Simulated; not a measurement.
# Ca3SnO, a composed functional: a self-consistent calculation at fixed positions

Program: an electronic-structure code (development build), plane waves with its own PAW datasets. The cell is strained, with displaced atoms. It was generated, and needn't be a real material.

## Input

Lengths are in Å, energies in eV and positions fractional. Keys for the starting density, mixing and convergence are left out.

```yaml
crystal:
  lattice:
    - [4.886114, -0.003335, -0.001386]
    - [-0.003335, 4.883764, -0.002493]
    - [-0.001386, -0.002493, 4.888851]
  atoms:
    - { symbol: Ca, position: [0.008568, 0.502929, 0.480456] }
    - { symbol: Ca, position: [0.539838, 0.982705, 0.47625] }
    - { symbol: Ca, position: [0.479766, 0.486927, 0.970243] }
    - { symbol: Sn, position: [0.996173, 0.950332, 0.962451] }
    - { symbol: O, position: [0.468664, 0.506509, 0.483728] }
kpoints:
  mp_grid: { grid: [4, 4, 4], shift: [0.5, 0.5, 0.0] }
magnetization:
  spin_polarized: false
scf:
  occupations: { method: fermi_dirac, width: 0.0119 }
  lower_state_search: "off"
hamiltonian:
  pseudopotentials: { kind: paw }
  xc:
    exchange: { pbe: { weight: 1.0, kappa: 1.207, mu: 0.2568 } }
    correlation: pbe
basis:
  ecutwfc: 420
```

## Result

- Free energy: -12130.3990 eV per cell, -2426.0798 eV per atom (its zero depends on the PAW datasets)
- Energy extrapolated to zero smearing: -12130.3990 eV per cell
- Valence electrons: 50
- k-points at the start of the run: 32
- Spin: not polarised

Electrons near each atom are the smooth valence density's integral over a sphere (radii in Å: Ca 1.40, Sn 1.40, O 0.95). The spheres may overlap, only waves up to 11 Å⁻¹ are summed, and the values aren't ionic charges.

| Atom | Electrons |
|---|---|
| Ca 1 | 8.53 |
| Ca 2 | 8.49 |
| Ca 3 | 8.49 |
| Sn 4 | 12.33 |
| O 5 | 5.66 |

Long-wave Fourier components of the smooth valence density, as its integral over the cell times exp(-iG·r), in electrons:

| h k l | d, Å | Re | Im |
|---|---|---|---|
| 0 0 1 | 4.889 | -2.07 | 1.45 |
| 1 0 0 | 4.886 | -1.40 | -0.30 |
| 0 1 0 | 4.884 | -2.37 | 4.08 |
| 1 0 -1 | 3.457 | 7.27 | -2.38 |
| 0 1 -1 | 3.457 | 7.79 | 0.02 |
| 1 -1 0 | 3.457 | 7.75 | 1.29 |
| 1 0 1 | 3.455 | 7.62 | 0.85 |
| 0 1 1 | 3.453 | 6.92 | 2.47 |
| 1 1 0 | 3.452 | 7.23 | 6.43 |
| 1 -1 1 | 2.823 | 19.2 | -1.30 |
| 1 -1 -1 | 2.822 | 17.4 | -8.64 |
| 1 1 -1 | 2.821 | 18.9 | -1.92 |
| 1 1 1 | 2.818 | 17.7 | 5.38 |
| 0 0 2 | 2.444 | 22.9 | 7.97 |

This state isn't known to be the ground state.
